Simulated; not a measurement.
# GaNb4S8, a composed functional: a self-consistent calculation at fixed positions

Program: an electronic-structure code (development build), plane waves with its own PAW datasets. The cell is a slab in vacuum. It was generated, and needn't be a real material.

## Input

Lengths are in Å, energies in eV and positions fractional. Keys for the starting density, mixing and convergence are left out.

```yaml
crystal:
  lattice:
    - [7.0983, 0.0, 0.0]
    - [3.745447, -6.179166, 0.0]
    - [0.0, 0.0, 13.668742]
  atoms:
    - { symbol: Ga, position: [0.077272, 0.096154, 0.120389] }
    - { symbol: Nb, position: [0.900439, 0.902029, 0.366613] }
    - { symbol: Nb, position: [0.467632, 0.95368, 0.369771] }
    - { symbol: Nb, position: [0.879951, 0.51471, 0.349885] }
    - { symbol: Nb, position: [0.75602, 0.738276, 0.182043] }
    - { symbol: S, position: [0.573536, 0.605379, 0.276044] }
    - { symbol: S, position: [0.098151, 0.62894, 0.280754] }
    - { symbol: S, position: [0.576849, 0.156249, 0.277647] }
    - { symbol: S, position: [0.426695, 0.415822, 0.079429] }
    - { symbol: S, position: [0.907616, 0.924767, 0.041152] }
    - { symbol: S, position: [0.433323, 0.934672, 0.054189] }
    - { symbol: S, position: [0.898857, 0.439757, 0.048672] }
    - { symbol: S, position: [0.048418, 0.095752, 0.272703] }
kpoints:
  mp_grid: { grid: [3, 3, 1], shift: [0.0, 0.0, 0.0] }
magnetization:
  spin_polarized: false
scf:
  occupations: { method: fermi_dirac, width: 0.0115 }
  lower_state_search: "off"
hamiltonian:
  pseudopotentials: { kind: paw }
  xc: { exchange: r2scan, correlation: pbesol }
basis:
  ecutwfc: 500
```

## Result

- Free energy: -29343.4679 eV per cell, -2257.1898 eV per atom (its zero depends on the PAW datasets)
- Energy extrapolated to zero smearing: -29343.4629 eV per cell
- Valence electrons: 113
- k-points at the start of the run: 5
- Spin: not polarised

Electrons near each atom are the smooth valence density's integral over a sphere (radii in Å: Ga 1.40, Nb 1.40, S 1.32). The spheres may overlap, only waves up to 11 Å⁻¹ are summed, and the values aren't ionic charges.

| Atom | Electrons |
|---|---|
| Ga 1 | 12.34 |
| Nb 2 | 11.66 |
| Nb 3 | 11.21 |
| Nb 4 | 11.65 |
| Nb 5 | 11.22 |
| S 6 | 5.70 |
| S 7 | 5.85 |
| S 8 | 5.42 |
| S 9 | 4.77 |
| S 10 | 5.07 |
| S 11 | 5.15 |
| S 12 | 5.17 |
| S 13 | 5.57 |

Long-wave Fourier components of the smooth valence density, as the integral over the cell of the density times exp(-iG·r), in electrons:

| h k l | d, Å | Re | Im |
|---|---|---|---|
| 0 0 1 | 13.669 | 8.34 | -79.2 |
| 0 0 2 | 6.834 | -16.2 | 6.49 |
| 1 1 0 | 6.239 | -17.1 | -10.1 |
| 0 1 0 | 6.179 | 16.6 | 14.4 |
| 1 0 0 | 6.070 | 15.6 | 18.7 |
| 1 1 1 | 5.676 | 0.48 | 5.95 |
| 1 1 -1 | 5.676 | 14.1 | -20.3 |
| 0 1 1 | 5.631 | 12.6 | -17.0 |
| 0 1 -1 | 5.631 | -11.1 | 2.52 |
| 1 0 1 | 5.548 | 18.8 | -16.0 |
| 1 0 -1 | 5.548 | -10.7 | 5.63 |
| 1 1 2 | 4.608 | -4.22 | -9.76 |
| 1 1 -2 | 4.608 | 13.7 | 9.13 |
| 0 1 2 | 4.583 | -5.39 | -6.59 |

This state isn't known to be the ground state.
